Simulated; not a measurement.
# H2S2Zr2, r2SCAN: a self-consistent calculation at fixed positions

Program: an electronic-structure code (development build), plane waves with its own PAW datasets. The cell is a known structure type with other elements put in, at an estimated volume. It was generated, and needn't be a real material.

## Input

Lengths are in Å, energies in eV and positions fractional. Keys for the starting density, mixing and convergence are left out.

```yaml
crystal:
  lattice:
    - [3.285201, 0.0, 0.0]
    - [0.0, 3.285201, 0.0]
    - [0.0, 0.0, 7.578443]
  atoms:
    - { symbol: H, position: [0.0, 0.0, 0.0] }
    - { symbol: H, position: [0.5, 0.5, 0.0] }
    - { symbol: S, position: [0.5, 0.0, 0.6219] }
    - { symbol: S, position: [0.0, 0.5, 0.3781] }
    - { symbol: Zr, position: [0.5, 0.0, 0.2574] }
    - { symbol: Zr, position: [0.0, 0.5, 0.7426] }
kpoints:
  mp_grid: { grid: [6, 6, 3], shift: [0.5, 0.5, 0.0] }
magnetization:
  spin_polarized: false
scf:
  occupations: { method: fermi_dirac, width: 0.0131 }
  lower_state_search: "off"
hamiltonian:
  pseudopotentials: { kind: paw }
  xc: r2scan
basis:
  ecutwfc: 500
```

## Result

- Free energy: -10238.1002 eV per cell, -1706.3500 eV per atom (its zero depends on the PAW datasets)
- Energy extrapolated to zero smearing: -10238.0990 eV per cell
- Valence electrons: 38
- k-points at the start of the run: 12
- Spin: not polarised

Electrons near each atom are the smooth valence density's integral over a sphere (radii in Å: H 0.66, S 1.32, Zr 1.40). The spheres may overlap, only waves up to 11 Å⁻¹ are summed, and the values aren't ionic charges.

| Atom | Electrons |
|---|---|
| H 1 | 0.57 |
| H 2 | 0.57 |
| S 3 | 5.77 |
| S 4 | 5.77 |
| Zr 5 | 10.18 |
| Zr 6 | 10.18 |

Long-wave Fourier components of the smooth valence density, as its integral over the cell times exp(-iG·r), in electrons:

| h k l | d, Å | Re | Im |
|---|---|---|---|
| 0 0 1 | 7.578 | -6.67 | 0.00 |
| 0 0 2 | 3.789 | -13.0 | 0.00 |
| 0 1 1 | 3.014 | 0.00 | -8.05 |
| 0 1 -1 | 3.014 | 0.00 | 8.05 |
| 1 0 1 | 3.014 | 0.00 | 8.05 |
| 1 0 -1 | 3.014 | 0.00 | -8.05 |
| 0 0 3 | 2.526 | 5.28 | 0.00 |
| 0 1 2 | 2.482 | 0.00 | -2.61 |
| 0 1 -2 | 2.482 | 0.00 | 2.61 |
| 1 0 2 | 2.482 | 0.00 | 2.61 |
| 1 0 -2 | 2.482 | 0.00 | -2.61 |
| 1 1 0 | 2.323 | -10.0 | 0.00 |
| 1 -1 0 | 2.323 | -10.0 | 0.00 |
| 1 1 1 | 2.221 | 3.23 | 0.00 |

This state isn't known to be the ground state.
